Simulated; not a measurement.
# Ge2BrOs2, LDA with spin-orbit coupling: a self-consistent calculation at fixed positions

Program: an electronic-structure code (development build), plane waves with its own PAW datasets. The cell is a known structure type with other elements put in, at an estimated volume. It was generated, and needn't be a real material.

## Input

Lengths are in Å, energies in eV and positions fractional. Keys for the starting density, mixing and convergence are left out.

```yaml
crystal:
  lattice:
    - [0.0, 4.237933, 0.0]
    - [4.237933, 0.0, 0.0]
    - [2.118967, 2.118967, -4.944256]
  atoms:
    - { symbol: Ge, position: [0.375, 0.375, 0.25] }
    - { symbol: Ge, position: [0.625, 0.625, 0.75] }
    - { symbol: Br, position: [0.0, 0.0, 0.0] }
    - { symbol: Os, position: [0.75, 0.25, 0.5], spin: 2, spin_axis: [0.36651, 0.36651, -0.85519] }
    - { symbol: Os, position: [0.25, 0.75, 0.5], spin: 2, spin_axis: [0.36651, 0.36651, -0.85519] }
kpoints:
  mp_grid: { grid: [5, 5, 4], shift: [0.5, 0.5, 0.5] }
magnetization:
  noncollinear: true
  spin_orbit: true
scf:
  occupations: { method: gaussian, width: 0.0288 }
hamiltonian:
  pseudopotentials: { kind: paw_fr }
  xc: lda
basis:
  ecutwfc: 420
```

## Result

- Free energy: -33416.1491 eV per cell, -6683.2298 eV per atom (its zero depends on the PAW datasets)
- Energy extrapolated to zero smearing: -33416.1483 eV per cell
- Valence electrons: 67
- k-points at the start of the run: 30
- Spin: spinor wavefunctions, with every site's spin moment under 0.01 μB

Electrons near each atom are the smooth valence density's integral over a sphere (radii in Å: Ge 1.40, Br 1.40, Os 1.40). The spheres may overlap, only waves up to 11 Å⁻¹ are summed, and the values aren't ionic charges.

| Atom | Electrons |
|---|---|
| Ge 1 | 13.56 |
| Ge 2 | 13.56 |
| Br 3 | 5.90 |
| Os 4 | 14.95 |
| Os 5 | 14.95 |

Long-wave Fourier components of the smooth valence density, as its integral over the cell times exp(-iG·r), in electrons:

| h k l | d, Å | Re | Im |
|---|---|---|---|
| 0 0 1 | 4.944 | -20.6 | 0.00 |
| 0 1 1 | 3.895 | -11.5 | 0.00 |
| 1 0 1 | 3.895 | -11.5 | 0.00 |
| 0 1 0 | 3.895 | -11.5 | 0.00 |
| 1 0 0 | 3.895 | -11.5 | 0.00 |
| 1 -1 0 | 2.997 | 3.93 | 0.00 |
| 1 1 1 | 2.997 | 3.93 | 0.00 |
| 0 1 2 | 2.602 | 14.7 | 0.00 |
| 1 0 2 | 2.602 | 14.7 | 0.00 |
| 0 1 -1 | 2.602 | 14.7 | 0.00 |
| 1 0 -1 | 2.602 | 14.7 | 0.00 |
| 1 1 2 | 2.563 | 17.1 | 0.00 |
| 1 -1 1 | 2.563 | 17.1 | 0.00 |
| 1 -1 -1 | 2.563 | 17.1 | 0.00 |

This state isn't known to be the ground state.
